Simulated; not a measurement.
# Ti2, PBE: a self-consistent calculation at fixed positions

Program: an electronic-structure code (development build), plane waves with its own PAW datasets. The cell is a known structure type with other elements put in, at an estimated volume. It was generated, and needn't be a real material.

## Input

Lengths are in Å, energies in eV and positions fractional. Keys for the starting density, mixing and convergence are left out.

```yaml
crystal:
  lattice:
    - [0.0, 0.0, 3.140648]
    - [-3.140648, 3.140648, 0.0]
    - [1.570324, 1.570324, -1.570324]
  atoms:
    - { symbol: Ti, position: [0.0, 0.0, 0.0] }
    - { symbol: Ti, position: [0.5, 0.5, 0.0] }
kpoints:
  mp_grid: { grid: [7, 4, 8], shift: [0.0, 0.0, 0.5] }
magnetization:
  spin_polarized: false
scf:
  occupations: { method: fermi_dirac }
hamiltonian:
  pseudopotentials: { kind: paw }
  xc: pbe
basis:
  ecutwfc: 420
```

## Result

- Free energy: -4999.0345 eV per cell, -2499.5172 eV per atom (its zero depends on the PAW datasets)
- Energy extrapolated to zero smearing: -4998.9673 eV per cell
- Valence electrons: 24
- k-points at the start of the run: 84
- Spin: not polarised

Electrons near each atom are the smooth valence density's integral over a sphere (radii in Å: Ti 1.40). The spheres may overlap, only waves up to 11 Å⁻¹ are summed, and the values aren't ionic charges.

| Atom | Electrons |
|---|---|
| Ti 1 | 11.17 |
| Ti 2 | 11.17 |

Long-wave Fourier components of the smooth valence density, as its integral over the cell times exp(-iG·r), in electrons:

| h k l | d, Å | Re | Im |
|---|---|---|---|
| 0 0 1 | 2.221 | 10.9 | 0.00 |
| 1 1 0 | 2.221 | 10.9 | 0.00 |
| 0 2 0 | 2.221 | 10.9 | 0.00 |
| 1 1 -1 | 2.221 | 10.9 | 0.00 |
| 1 -1 0 | 2.221 | 10.9 | 0.00 |
| 1 -1 -1 | 2.221 | 10.9 | 0.00 |
| 0 2 1 | 1.570 | 6.69 | 0.00 |
| 0 2 -1 | 1.570 | 6.69 | 0.00 |
| 2 0 -1 | 1.570 | 6.69 | 0.00 |
| 1 1 1 | 1.282 | 4.04 | 0.00 |
| 1 1 -2 | 1.282 | 4.05 | 0.00 |
| 1 3 0 | 1.282 | 4.05 | 0.00 |
| 1 3 -1 | 1.282 | 4.04 | 0.00 |
| 1 -3 0 | 1.282 | 4.05 | 0.00 |

This state isn't known to be the ground state.
